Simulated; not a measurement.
# C3Mo2Ho2, revPBE +U: a self-consistent calculation at fixed positions

Program: an electronic-structure code (development build), plane waves with its own PAW datasets. The cell is strained, with displaced atoms. It was generated, and needn't be a real material.

## Input

Lengths are in Å, energies in eV and positions fractional. Keys for the starting density, mixing and convergence are left out.

```yaml
crystal:
  lattice:
    - [-0.015186, 3.281783, 0.016197]
    - [5.735271, -1.667456, 0.002307]
    - [2.046084, -0.035211, -5.169806]
  atoms:
    - { symbol: C, position: [0.75136, 0.504409, 0.724823] }
    - { symbol: C, position: [0.261381, 0.496247, 0.272182] }
    - { symbol: C, position: [0.998459, 0.995278, 0.999147] }
    - { symbol: Mo, position: [0.155494, 0.293921, 0.680634] }
    - { symbol: Mo, position: [0.854637, 0.701075, 0.330854] }
    - { symbol: Ho, position: [0.392241, 0.782053, 0.820283] }
    - { symbol: Ho, position: [0.606193, 0.229686, 0.16261] }
  symmetry: { detect: false, time_reversal: true }
kpoints:
  mp_grid: { grid: [6, 4, 4], shift: [0.0, 0.5, 0.5] }
magnetization:
  spin_polarized: true
scf:
  occupations: { method: fermi_dirac }
  lower_state_search: "off"
hamiltonian:
  pseudopotentials: { kind: paw }
  xc: revpbe
  hubbard:
    projectors: all-electron-ortho-atomic
    sites:
      - { species: Ho, l: f, u_eff: 6.51 }
      - { species: Mo, l: d, u_eff: 1.63 }
basis:
  ecutwfc: 420
```

## Result

- Free energy: -33329.1471 eV per cell, -4761.3067 eV per atom (its zero depends on the PAW datasets)
- Energy extrapolated to zero smearing: -33329.1023 eV per cell
- Valence electrons: 82
- k-points at the start of the run: 48
- Spin: collinear
- Total spin moment of the cell: about 8.0 μB

Electrons near each atom are the smooth valence density's integral over a sphere (radii in Å: C 1.06, Mo 1.40, Ho 1.40). The spheres may overlap, only waves up to 11 Å⁻¹ are summed, and the values aren't ionic charges. The spin moments are the program's own, from other spheres that don't overlap.

| Atom | Electrons | Spin moment, μB |
|---|---|---|
| C 1 | 4.02 | -0.01 |
| C 2 | 3.94 | -0.01 |
| C 3 | 4.06 | -0.01 |
| Mo 4 | 13.19 | -0.03 |
| Mo 5 | 13.16 | -0.03 |
| Ho 6 | 19.04 | 3.99 |
| Ho 7 | 19.07 | 3.98 |

Long-wave Fourier components of the smooth valence density, as the integral over the cell of the density times exp(-iG·r), in electrons:

| h k l | d, Å | Re | Im |
|---|---|---|---|
| 0 1 0 | 5.330 | -4.13 | -0.21 |
| 0 0 1 | 5.173 | 8.97 | 1.27 |
| 0 1 1 | 4.662 | -1.74 | -0.77 |
| 0 1 -1 | 3.176 | 17.9 | -2.95 |
| 1 -1 0 | 3.141 | -7.88 | -1.40 |
| 1 0 0 | 3.132 | -9.82 | -0.38 |
| 1 -1 -1 | 2.837 | 10.1 | 0.00 |
| 0 2 1 | 2.828 | -18.7 | 0.54 |
| 1 0 1 | 2.804 | 8.85 | 0.00 |
| 0 1 2 | 2.757 | -25.0 | -0.99 |
| 0 2 0 | 2.665 | -28.1 | 1.46 |
| 0 0 2 | 2.587 | -22.4 | -0.90 |
| 1 0 -1 | 2.570 | -28.7 | 0.81 |
| 1 -1 1 | 2.555 | -28.9 | -1.21 |

This state isn't known to be the ground state. An open f shell has many self-consistent states, and a run often ends in a higher one.
